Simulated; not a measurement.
# La2O6Mn2, PBE: a self-consistent calculation at fixed positions

Program: an electronic-structure code (development build), plane waves with its own PAW datasets. The cell matches entry 1542145 of the Crystallography Open Database, at 0.967 times its volume per atom.

## Input

Lengths are in Å, energies in eV and positions fractional. Keys for the starting density, mixing and convergence are left out.

```yaml
crystal:
  lattice:
    - [3.83706018, 3.83706018, 0.0]
    - [3.83706018, -3.83706018, 0.0]
    - [0.0, 0.0, 3.83706018]
  atoms:
    - { symbol: La, position: [0.0, 0.0, 0.0] }
    - { symbol: La, position: [0.5, 0.5, 0.0] }
    - { symbol: O, position: [0.0, 0.5, 0.0] }
    - { symbol: O, position: [0.5, 0.0, 0.0] }
    - { symbol: O, position: [0.25, 0.75, 0.5] }
    - { symbol: O, position: [0.75, 0.25, 0.5] }
    - { symbol: O, position: [0.25, 0.25, 0.5] }
    - { symbol: O, position: [0.75, 0.75, 0.5] }
    - { symbol: Mn, position: [0.0, 0.5, 0.5] }
    - { symbol: Mn, position: [0.5, 0.0, 0.5] }
kpoints:
  mp_grid: { grid: [4, 4, 5], shift: [0.0, 0.0, 0.0] }
magnetization:
  spin_polarized: true
scf:
  occupations: { method: tetrahedron }
hamiltonian:
  pseudopotentials: { kind: paw }
  xc: pbe
basis:
  ecutwfc: 420
```

## Result

- Free energy: -23713.2417 eV per cell, -2371.3242 eV per atom (its zero depends on the PAW datasets)
- Valence electrons: 88
- k-points at the start of the run: 18
- Spin: collinear
- Total spin moment of the cell: about 6.9 μB

Electrons near each atom are the smooth valence density's integral over a sphere (radii in Å: La 1.40, O 0.95, Mn 1.40). The spheres may overlap, only waves up to 11 Å⁻¹ are summed, and the values aren't ionic charges. The spin moments are the program's own, from other spheres that don't overlap.

| Atom | Electrons | Spin moment, μB |
|---|---|---|
| La 1 | 8.14 | 0.01 |
| La 2 | 8.14 | 0.01 |
| O 3 | 5.75 | 0.06 |
| O 4 | 5.75 | 0.06 |
| O 5 | 5.74 | 0.06 |
| O 6 | 5.74 | 0.06 |
| O 7 | 5.74 | 0.06 |
| O 8 | 5.74 | 0.06 |
| Mn 9 | 15.84 | 2.79 |
| Mn 10 | 15.84 | 2.79 |

Long-wave Fourier components of the smooth valence density, as its integral over the cell times exp(-iG·r), in electrons:

| h k l | d, Å | Re | Im |
|---|---|---|---|
| 1 1 0 | 3.837 | -22.2 | 0.00 |
| 1 -1 0 | 3.837 | -22.2 | 0.00 |
| 0 0 1 | 3.837 | -22.2 | 0.00 |
| 0 2 0 | 2.713 | 17.6 | 0.00 |
| 1 1 1 | 2.713 | 17.6 | 0.00 |
| 1 1 -1 | 2.713 | 17.6 | 0.00 |
| 1 -1 1 | 2.713 | 17.6 | 0.00 |
| 1 -1 -1 | 2.713 | 17.6 | 0.00 |
| 2 0 0 | 2.713 | 17.6 | 0.00 |
| 0 2 1 | 2.215 | 8.31 | 0.00 |
| 0 2 -1 | 2.215 | 8.31 | 0.00 |
| 2 0 1 | 2.215 | 8.31 | 0.00 |
| 2 0 -1 | 2.215 | 8.31 | 0.00 |
| 2 2 0 | 1.919 | 33.8 | 0.00 |

This state isn't known to be the ground state.
